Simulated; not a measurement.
# Ge4Pt2, PBE: a self-consistent calculation at fixed positions

Program: an electronic-structure code (development build), plane waves with its own PAW datasets. The cell is a known structure type with other elements put in, at an estimated volume. It was generated, and needn't be a real material.

## Input

Lengths are in Å, energies in eV and positions fractional. Keys for the starting density, mixing and convergence are left out.

```yaml
crystal:
  lattice:
    - [3.580441, 0.0, 0.0]
    - [0.0, 3.580441, 0.0]
    - [0.0, 0.0, 7.333227]
  atoms:
    - { symbol: Ge, position: [0.0, 0.5, 0.33] }
    - { symbol: Ge, position: [0.5, 0.0, 0.67] }
    - { symbol: Ge, position: [0.0, 0.0, 0.0] }
    - { symbol: Ge, position: [0.5, 0.5, 0.0] }
    - { symbol: Pt, position: [0.0, 0.5, 0.735] }
    - { symbol: Pt, position: [0.5, 0.0, 0.265] }
kpoints:
  mp_grid: { grid: [5, 5, 3], shift: [0.5, 0.5, 0.5] }
magnetization:
  spin_polarized: false
scf:
  occupations: { method: cold, width: 0.0167 }
  lower_state_search: "off"
hamiltonian:
  pseudopotentials: { kind: paw }
  xc: pbe
basis:
  ecutwfc: 420
```

## Result

- Free energy: -42224.3347 eV per cell, -7037.3891 eV per atom (its zero depends on the PAW datasets)
- Energy extrapolated to zero smearing: -42224.3343 eV per cell
- Valence electrons: 92
- k-points at the start of the run: 12
- Spin: not polarised

Electrons near each atom are the smooth valence density's integral over a sphere (radii in Å: Ge 1.40, Pt 1.40). The spheres may overlap, only waves up to 11 Å⁻¹ are summed, and the values aren't ionic charges.

| Atom | Electrons |
|---|---|
| Ge 1 | 12.96 |
| Ge 2 | 12.96 |
| Ge 3 | 13.38 |
| Ge 4 | 13.38 |
| Pt 5 | 17.27 |
| Pt 6 | 17.27 |

Long-wave Fourier components of the smooth valence density, as its integral over the cell times exp(-iG·r), in electrons:

| h k l | d, Å | Re | Im |
|---|---|---|---|
| 0 0 1 | 7.333 | 10.3 | 0.00 |
| 0 0 2 | 3.667 | -14.9 | 0.00 |
| 0 1 1 | 3.217 | 0.00 | -5.49 |
| 0 1 -1 | 3.217 | 0.00 | 5.49 |
| 1 0 1 | 3.217 | 0.00 | 5.49 |
| 1 0 -1 | 3.217 | 0.00 | -5.49 |
| 0 1 2 | 2.562 | 0.00 | -11.3 |
| 0 1 -2 | 2.562 | 0.00 | 11.3 |
| 1 0 2 | 2.562 | 0.00 | 11.3 |
| 1 0 -2 | 2.562 | 0.00 | -11.3 |
| 1 1 0 | 2.532 | -18.0 | 0.00 |
| 1 -1 0 | 2.532 | -18.0 | 0.00 |
| 0 0 3 | 2.444 | 38.7 | 0.00 |
| 1 1 1 | 2.393 | 26.3 | 0.00 |

This state isn't known to be the ground state.
